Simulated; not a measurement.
# CBNAlH7, a composed functional: a self-consistent calculation at fixed positions

Program: an electronic-structure code (development build), plane waves with its own PAW datasets. The system is an isolated atom, molecule or cluster in a periodic box.

## Input

Lengths are in Å, energies in eV and positions fractional. Keys for the starting density, mixing and convergence are left out.

```yaml
crystal:
  lattice:
    - [14.688514, 0.0, 0.0]
    - [0.0, 13.333758, 0.0]
    - [0.0, 0.0, 13.804635]
  atoms:
    - { symbol: C, position: [0.390955902, 0.421915142, 0.592911974] }
    - { symbol: B, position: [0.431179627, 0.477548991, 0.499954913] }
    - { symbol: "N", position: [0.524905254, 0.446778497, 0.457431986] }
    - { symbol: Al, position: [0.59525113, 0.568588362, 0.446056371] }
    - { symbol: H, position: [0.440931521, 0.368185263, 0.618891997] }
    - { symbol: H, position: [0.334226677, 0.378608278, 0.565414216] }
    - { symbol: H, position: [0.369912754, 0.476915636, 0.644373571] }
    - { symbol: H, position: [0.392234913, 0.547268802, 0.46646036] }
    - { symbol: H, position: [0.557000573, 0.402338067, 0.511212957] }
    - { symbol: H, position: [0.665773323, 0.586522366, 0.528577801] }
    - { symbol: H, position: [0.586258277, 0.631814737, 0.355626429] }
kpoints:
  mp_grid: { grid: [1, 1, 1], shift: [0.0, 0.0, 0.0] }
magnetization:
  spin_polarized: false
scf:
  occupations: { method: gaussian, width: 0.1132 }
  lower_state_search: "off"
hamiltonian:
  pseudopotentials: { kind: paw }
  xc: { exchange: r2scan, correlation: pbe }
basis:
  ecutwfc: 500
```

## Result

- Free energy: -1446.9785 eV per cell, -131.5435 eV per atom (its zero depends on the PAW datasets)
- Energy extrapolated to zero smearing: -1446.9785 eV per cell
- Valence electrons: 22
- k-points at the start of the run: 1
- Spin: not polarised

Electrons near each atom are the smooth valence density's integral over a sphere (radii in Å: C 1.06, B 1.15, N 1.02, Al 1.40, H 0.66). The spheres may overlap, only waves up to 11 Å⁻¹ are summed, and the values aren't ionic charges.

| Atom | Electrons |
|---|---|
| C 1 | 4.64 |
| B 2 | 3.46 |
| N 3 | 5.17 |
| Al 4 | 2.48 |
| H 5 | 0.89 |
| H 6 | 0.88 |
| H 7 | 0.90 |
| H 8 | 0.82 |
| H 9 | 0.90 |
| H 10 | 0.71 |
| H 11 | 0.72 |

Long-wave Fourier components of the smooth valence density, as its integral over the cell times exp(-iG·r), in electrons:

| h k l | d, Å | Re | Im |
|---|---|---|---|
| 1 0 0 | 14.688 | -18.0 | -2.22 |
| 0 0 1 | 13.805 | -19.2 | 0.96 |
| 0 1 0 | 13.334 | -19.0 | -3.29 |
| 1 0 1 | 10.059 | 18.9 | 1.49 |
| 1 0 -1 | 10.059 | 12.5 | 1.90 |
| 1 1 0 | 9.873 | 12.5 | 5.09 |
| 1 -1 0 | 9.873 | 18.7 | -0.92 |
| 0 1 1 | 9.591 | 19.0 | 2.16 |
| 0 1 -1 | 9.591 | 14.3 | 3.80 |
| 1 1 1 | 8.030 | -15.7 | -4.99 |
| 1 1 -1 | 8.030 | -6.94 | -3.68 |
| 1 -1 1 | 8.030 | -17.0 | 2.15 |
| 1 -1 -1 | 8.030 | -15.3 | 0.21 |
| 2 0 0 | 7.344 | 8.79 | 3.11 |

This state isn't known to be the ground state.
